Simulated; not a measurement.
# O6NiMoSr2, PBEsol: a self-consistent calculation at fixed positions

Program: an electronic-structure code (development build), plane waves with its own PAW datasets. The cell is strained, with displaced atoms. It was generated, and needn't be a real material.

## Input

Lengths are in Å, energies in eV and positions fractional. Keys for the starting density, mixing and convergence are left out.

```yaml
crystal:
  lattice:
    - [0.027504, 5.464254, 0.040562]
    - [5.564657, 0.027504, -0.020191]
    - [2.810444, 2.717023, -3.935433]
  atoms:
    - { symbol: O, position: [0.254609, 0.254407, 0.496912] }
    - { symbol: O, position: [0.753054, 0.744346, 0.530367] }
    - { symbol: Ni, position: [0.514175, 0.492218, 0.01564] }
    - { symbol: Mo, position: [0.002545, 0.989194, 0.013163] }
    - { symbol: Sr, position: [0.762063, 0.215049, 0.512449] }
    - { symbol: Sr, position: [0.2219, 0.713021, 0.519706] }
    - { symbol: O, position: [0.201627, 0.249006, 0.019388] }
    - { symbol: O, position: [0.313868, 0.785388, 0.989916] }
    - { symbol: O, position: [0.799363, 0.729564, 0.972566] }
    - { symbol: O, position: [0.74544, 0.218025, 0.990826] }
kpoints:
  mp_grid: { grid: [4, 4, 5], shift: [0.5, 0.0, 0.5] }
magnetization:
  spin_polarized: false
scf:
  occupations: { method: fermi_dirac, width: 0.0628 }
  lower_state_search: "off"
hamiltonian:
  pseudopotentials: { kind: paw }
  xc: pbesol
basis:
  ecutwfc: 420
```

## Result

- Free energy: -21058.2107 eV per cell, -2105.8211 eV per atom (its zero depends on the PAW datasets)
- Energy extrapolated to zero smearing: -21058.1807 eV per cell
- Valence electrons: 88
- k-points at the start of the run: 40
- Spin: not polarised

Electrons near each atom are the smooth valence density's integral over a sphere (radii in Å: O 0.95, Ni 1.38, Mo 1.40, Sr 1.40). The spheres may overlap, only waves up to 11 Å⁻¹ are summed, and the values aren't ionic charges.

| Atom | Electrons |
|---|---|
| O 1 | 5.68 |
| O 2 | 5.67 |
| Ni 3 | 18.44 |
| Mo 4 | 13.51 |
| Sr 5 | 8.11 |
| Sr 6 | 8.11 |
| O 7 | 5.73 |
| O 8 | 5.68 |
| O 9 | 5.69 |
| O 10 | 5.71 |

Long-wave Fourier components of the smooth valence density, as its integral over the cell times exp(-iG·r), in electrons:

| h k l | d, Å | Re | Im |
|---|---|---|---|
| 0 1 1 | 4.563 | -6.28 | 0.61 |
| 0 1 0 | 4.532 | -4.13 | -0.14 |
| 1 0 0 | 4.523 | -2.61 | 1.70 |
| 1 0 1 | 4.461 | -8.11 | 2.40 |
| 0 0 1 | 3.945 | 22.3 | 0.75 |
| 1 1 1 | 3.918 | 21.5 | -7.75 |
| 1 -1 0 | 3.879 | 21.9 | 0.11 |
| 1 -1 -1 | 2.788 | 18.8 | -0.34 |
| 1 1 0 | 2.788 | 18.8 | 0.27 |
| 0 2 1 | 2.782 | 20.5 | 1.00 |
| 1 1 2 | 2.773 | 18.8 | -3.17 |
| 1 -1 1 | 2.745 | 18.7 | -4.87 |
| 2 0 1 | 2.732 | 20.7 | -3.18 |
| 0 1 2 | 2.385 | -5.56 | 0.83 |

This state isn't known to be the ground state.
